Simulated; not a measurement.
# Cl11Br, a composed functional: a self-consistent calculation at fixed positions

Program: an electronic-structure code (development build), plane waves with its own PAW datasets. The cell is a crystal's, with a point defect. It was generated, and needn't be a real material.

## Input

Lengths are in Å, energies in eV and positions fractional. Keys for the starting density, mixing and convergence are left out.

```yaml
crystal:
  lattice:
    - [2.069216, 3.526312, -0.005983]
    - [-1.995252, 3.483609, 0.038329]
    - [-0.217084, 0.09149, 19.856999]
  atoms:
    - { symbol: Cl, position: [0.052737, 0.976193, 0.185006] }
    - { symbol: Cl, position: [0.972501, 0.994309, 0.682772] }
    - { symbol: Cl, position: [0.023072, 0.997098, 0.303206] }
    - { symbol: Cl, position: [0.047098, 0.940151, 0.809503] }
    - { symbol: Cl, position: [0.301624, 0.293338, 0.518478] }
    - { symbol: Cl, position: [0.665409, 0.721729, 0.028838] }
    - { symbol: Br, position: [0.308911, 0.332533, 0.981206] }
    - { symbol: Cl, position: [0.666233, 0.597504, 0.489958] }
    - { symbol: Cl, position: [0.339275, 0.269364, 0.646995] }
    - { symbol: Cl, position: [0.689562, 0.698446, 0.135542] }
    - { symbol: Cl, position: [0.329616, 0.331293, 0.838065] }
    - { symbol: Cl, position: [0.629323, 0.73398, 0.345406] }
kpoints:
  mp_grid: { grid: [5, 5, 1], shift: [0.5, 0.5, 0.0] }
magnetization:
  spin_polarized: false
scf:
  occupations: { method: fermi_dirac }
  lower_state_search: "off"
hamiltonian:
  pseudopotentials: { kind: paw }
  xc: { exchange: { pbe: 0.79, b88: 0.21 }, correlation: lyp }
total_charge: 1
basis:
  ecutwfc: 420
```

## Result

- Free energy: -14673.3791 eV per cell, -1222.7816 eV per atom (its zero depends on the PAW datasets)
- Energy extrapolated to zero smearing: -14673.2012 eV per cell
- Valence electrons: 83
- k-points at the start of the run: 13
- Spin: not polarised

Electrons near each atom are the smooth valence density's integral over a sphere (radii in Å: Cl 1.28, Br 1.40). The spheres may overlap, only waves up to 11 Å⁻¹ are summed, and the values aren't ionic charges.

| Atom | Electrons |
|---|---|
| Cl 1 | 6.09 |
| Cl 2 | 6.06 |
| Cl 3 | 6.03 |
| Cl 4 | 6.12 |
| Cl 5 | 6.06 |
| Cl 6 | 6.23 |
| Br 7 | 6.01 |
| Cl 8 | 6.05 |
| Cl 9 | 6.06 |
| Cl 10 | 6.16 |
| Cl 11 | 6.12 |
| Cl 12 | 6.04 |

Long-wave Fourier components of the smooth valence density, as its integral over the cell times exp(-iG·r), in electrons:

| h k l | d, Å | Re | Im |
|---|---|---|---|
| 0 0 1 | 19.853 | 0.13 | 0.27 |
| 0 0 2 | 9.926 | -1.53 | -3.47 |
| 0 0 3 | 6.618 | -0.85 | -1.27 |
| 0 0 4 | 4.963 | 2.11 | -5.75 |
| 0 0 5 | 3.971 | -2.50 | -1.52 |
| 1 0 0 | 3.548 | 0.64 | -2.97 |
| 1 1 0 | 3.504 | -4.03 | -1.39 |
| 1 0 -1 | 3.501 | -10.5 | 0.14 |
| 1 0 1 | 3.484 | 12.5 | 0.59 |
| 0 1 0 | 3.483 | 4.81 | 1.86 |
| 1 1 1 | 3.457 | -14.0 | 1.88 |
| 1 1 -1 | 3.445 | 11.8 | 1.84 |
| 0 1 1 | 3.445 | 13.7 | 2.80 |
| 0 1 -1 | 3.417 | -12.4 | 4.79 |

This state isn't known to be the ground state.
